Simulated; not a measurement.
# CoCl2, a composed functional: a self-consistent calculation at fixed positions

Program: an electronic-structure code (development build), plane waves with its own PAW datasets. The cell matches entry 9009126 of the Crystallography Open Database, at 1.023 times its volume per atom.

## Input

Lengths are in Å, energies in eV and positions fractional. Keys for the starting density, mixing and convergence are left out.

```yaml
crystal:
  lattice:
    - [1.78533765, 1.03076046, 5.85373122]
    - [-1.78533765, 1.03076046, 5.85373122]
    - [0.0, -2.06153099, 5.85373122]
  atoms:
    - { symbol: Co, position: [0.0, 0.0, 0.0], spin: 3.0 }
    - { symbol: Cl, position: [0.25, 0.25, 0.25], spin: 0.0 }
    - { symbol: Cl, position: [0.75, 0.75, 0.75], spin: 0.0 }
kpoints:
  mp_grid: { grid: [4, 4, 4], shift: [0, 0, 0] }
magnetization:
  spin_polarized: true
scf:
  occupations: { method: fermi_dirac }
hamiltonian:
  pseudopotentials: { kind: paw }
  xc: { preset: r2scan0, exx: 0.335 }
basis:
  ecutwfc: 500
```

## Result

The hybrid ran on the mesh above. Its free energy and density were then corrected to a 6×6×6 mesh, by adding the change that an r2SCAN run showed between the two meshes.

- Free energy: -7299.4891 eV per cell, -2433.1630 eV per atom (its zero depends on the PAW datasets)
- Valence electrons: 31
- k-points at the start of the run: 13
- Spin: collinear
- Total spin moment of the cell: about 3.0 μB

Electrons near each atom are the smooth valence density's integral over a sphere (radii in Å: Co 1.39, Cl 1.28). The spheres may overlap, only waves up to 11 Å⁻¹ are summed, and the values aren't ionic charges. The spin moments are the program's own, from other spheres that don't overlap.

| Atom | Electrons | Spin moment, μB |
|---|---|---|
| Co 1 | 15.81 | 2.78 |
| Cl 2 | 6.26 | 0.08 |
| Cl 3 | 6.26 | 0.08 |

Long-wave Fourier components of the smooth valence density, as its integral over the cell times exp(-iG·r), in electrons:

| h k l | d, Å | Re | Im |
|---|---|---|---|
| 1 1 1 | 5.854 | 15.2 | 0.00 |
| 0 1 0 | 3.045 | 12.4 | 0.00 |
| 1 0 0 | 3.045 | 12.4 | 0.00 |
| 0 0 1 | 3.045 | 12.4 | 0.00 |
| 2 2 2 | 2.927 | 5.51 | 0.00 |
| 1 0 1 | 2.917 | 5.47 | 0.00 |
| 0 1 1 | 2.917 | 5.47 | 0.00 |
| 1 1 0 | 2.917 | 5.47 | 0.00 |
| 2 1 1 | 2.528 | 16.5 | 0.00 |
| 1 2 1 | 2.528 | 16.5 | 0.00 |
| 1 1 2 | 2.528 | 16.5 | 0.00 |
| 2 1 2 | 2.321 | 10.6 | 0.00 |
| 1 2 2 | 2.321 | 10.6 | 0.00 |
| 2 2 1 | 2.321 | 10.6 | 0.00 |

This state isn't known to be the ground state.
